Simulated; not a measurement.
# Mn2Ir2, BLYP: a self-consistent calculation at fixed positions

Program: an electronic-structure code (development build), plane waves with its own PAW datasets. The cell matches entry 1537920 of the Crystallography Open Database, at 1.038 times its volume per atom.

## Input

Lengths are in Å, energies in eV and positions fractional. Keys for the starting density, mixing and convergence are left out.

```yaml
crystal:
  lattice:
    - [3.903288, 0.0, 0.0]
    - [0.0, 3.903288, 0.0]
    - [0.0, 0.0, 3.688633]
  atoms:
    - { symbol: Mn, position: [0.0, 0.5, 0.5] }
    - { symbol: Mn, position: [0.5, 0.0, 0.5] }
    - { symbol: Ir, position: [0.0, 0.0, 0.0] }
    - { symbol: Ir, position: [0.5, 0.5, 0.0] }
kpoints:
  mp_grid: { grid: [5, 5, 5], shift: [0.0, 0.0, 0.5] }
magnetization:
  spin_polarized: false
scf:
  occupations: { method: fermi_dirac }
  lower_state_search: "off"
hamiltonian:
  pseudopotentials: { kind: paw }
  xc: blyp
basis:
  ecutwfc: 420
```

## Result

- Free energy: -31733.9543 eV per cell, -7933.4886 eV per atom (its zero depends on the PAW datasets)
- Energy extrapolated to zero smearing: -31733.8467 eV per cell
- Valence electrons: 64
- k-points at the start of the run: 18
- Spin: not polarised

Electrons near each atom are the smooth valence density's integral over a sphere (radii in Å: Mn 1.40, Ir 1.40). The spheres may overlap, only waves up to 11 Å⁻¹ are summed, and the values aren't ionic charges.

| Atom | Electrons |
|---|---|
| Mn 1 | 14.69 |
| Mn 2 | 14.69 |
| Ir 3 | 16.04 |
| Ir 4 | 16.04 |

Long-wave Fourier components of the smooth valence density, as its integral over the cell times exp(-iG·r), in electrons:

| h k l | d, Å | Re | Im |
|---|---|---|---|
| 0 0 1 | 3.689 | 0.28 | 0.00 |
| 1 1 0 | 2.760 | -1.51 | 0.00 |
| 1 -1 0 | 2.760 | -1.51 | 0.00 |
| 1 1 1 | 2.210 | 29.8 | 0.00 |
| 1 1 -1 | 2.210 | 29.8 | 0.00 |
| 1 -1 1 | 2.210 | 29.8 | 0.00 |
| 1 -1 -1 | 2.210 | 29.8 | 0.00 |
| 0 2 0 | 1.952 | 25.3 | 0.00 |
| 2 0 0 | 1.952 | 25.3 | 0.00 |
| 0 0 2 | 1.844 | 23.3 | 0.00 |
| 0 2 1 | 1.725 | -4.26 | 0.00 |
| 0 2 -1 | 1.725 | -4.26 | 0.00 |
| 2 0 1 | 1.725 | -4.26 | 0.00 |
| 2 0 -1 | 1.725 | -4.26 | 0.00 |

This state isn't known to be the ground state.
